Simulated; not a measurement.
# Cr2O8Ni2, PBE +U: a self-consistent calculation at fixed positions

Program: an electronic-structure code (development build), plane waves with its own PAW datasets. The cell is a known structure type with other elements put in, at an estimated volume. It was generated, and needn't be a real material.

## Input

Lengths are in Å, energies in eV and positions fractional. Keys for the starting density, mixing and convergence are left out.

```yaml
crystal:
  lattice:
    - [2.76243977, 4.07221673, 0.0]
    - [2.76243977, -4.07221673, 0.0]
    - [0.0, 0.0, -5.930712]
  atoms:
    - { symbol: Cr, position: [0.0, 0.0, 0.0], spin: 3.05 }
    - { symbol: Cr, position: [0.0, 0.0, 0.5], spin: 3.05 }
    - { symbol: O, position: [0.241, 0.759, 0.974], spin: 0.6 }
    - { symbol: O, position: [0.759, 0.241, 0.474], spin: 0.6 }
    - { symbol: O, position: [0.759, 0.241, 0.026], spin: 0.6 }
    - { symbol: O, position: [0.241, 0.759, 0.526], spin: 0.6 }
    - { symbol: O, position: [0.726, 0.776, 0.75], spin: 0.6 }
    - { symbol: O, position: [0.274, 0.224, 0.25], spin: 0.6 }
    - { symbol: O, position: [0.776, 0.726, 0.25], spin: 0.6 }
    - { symbol: O, position: [0.224, 0.274, 0.75], spin: 0.6 }
    - { symbol: Ni, position: [0.355, 0.645, 0.75], spin: 1.23 }
    - { symbol: Ni, position: [0.645, 0.355, 0.25], spin: 1.23 }
kpoints:
  mp_grid: { grid: [4, 4, 3], shift: [0.5, 0.5, 0.5] }
magnetization:
  spin_polarized: true
scf:
  occupations: { method: fermi_dirac }
hamiltonian:
  pseudopotentials: { kind: paw }
  xc: pbe
  hubbard:
    projectors: all-electron-ortho-atomic
    sites:
      - { species: Cr, l: d, u_eff: 4.87 }
      - { species: Ni, l: d, u_eff: 4.9 }
basis:
  ecutwfc: 420
```

## Result

- Free energy: -22951.2702 eV per cell, -1912.6059 eV per atom (its zero depends on the PAW datasets)
- Valence electrons: 112
- Spin: collinear
- Total spin moment of the cell: about 8.0 μB

Electrons near each atom are the smooth valence density's integral over a sphere (radii in Å: Cr 1.40, O 0.95, Ni 1.38). The spheres may overlap, only waves up to 11 Å⁻¹ are summed, and the values aren't ionic charges. The spin moments are the program's own, from other spheres that don't overlap.

| Atom | Electrons | Spin moment, μB |
|---|---|---|
| Cr 1 | 13.78 | 2.48 |
| Cr 2 | 13.78 | 2.48 |
| O 3 | 5.68 | -0.14 |
| O 4 | 5.68 | -0.14 |
| O 5 | 5.68 | -0.14 |
| O 6 | 5.68 | -0.14 |
| O 7 | 5.73 | -0.02 |
| O 8 | 5.73 | -0.02 |
| O 9 | 5.73 | -0.02 |
| O 10 | 5.73 | -0.02 |
| Ni 11 | 20.47 | 1.13 |
| Ni 12 | 20.47 | 1.13 |

Long-wave Fourier components of the smooth valence density, as its integral over the cell times exp(-iG·r), in electrons:

| h k l | d, Å | Re | Im |
|---|---|---|---|
| 0 1 0 | 4.572 | 4.93 | 0.00 |
| 1 0 0 | 4.572 | 4.93 | 0.00 |
| 1 -1 0 | 4.072 | 13.2 | 0.00 |
| 0 1 1 | 3.621 | -25.8 | 0.00 |
| 0 1 -1 | 3.621 | 25.8 | 0.00 |
| 1 0 1 | 3.621 | 25.8 | 0.00 |
| 1 0 -1 | 3.621 | -25.8 | 0.00 |
| 1 -1 1 | 3.357 | -32.4 | 0.00 |
| 1 -1 -1 | 3.357 | 32.4 | 0.00 |
| 0 0 2 | 2.965 | -9.27 | 0.00 |
| 1 1 0 | 2.762 | 42.7 | 0.00 |
| 0 1 2 | 2.488 | 31.7 | 0.00 |
| 0 1 -2 | 2.488 | 31.7 | 0.00 |
| 1 0 2 | 2.488 | 31.7 | 0.00 |

This state isn't known to be the ground state.
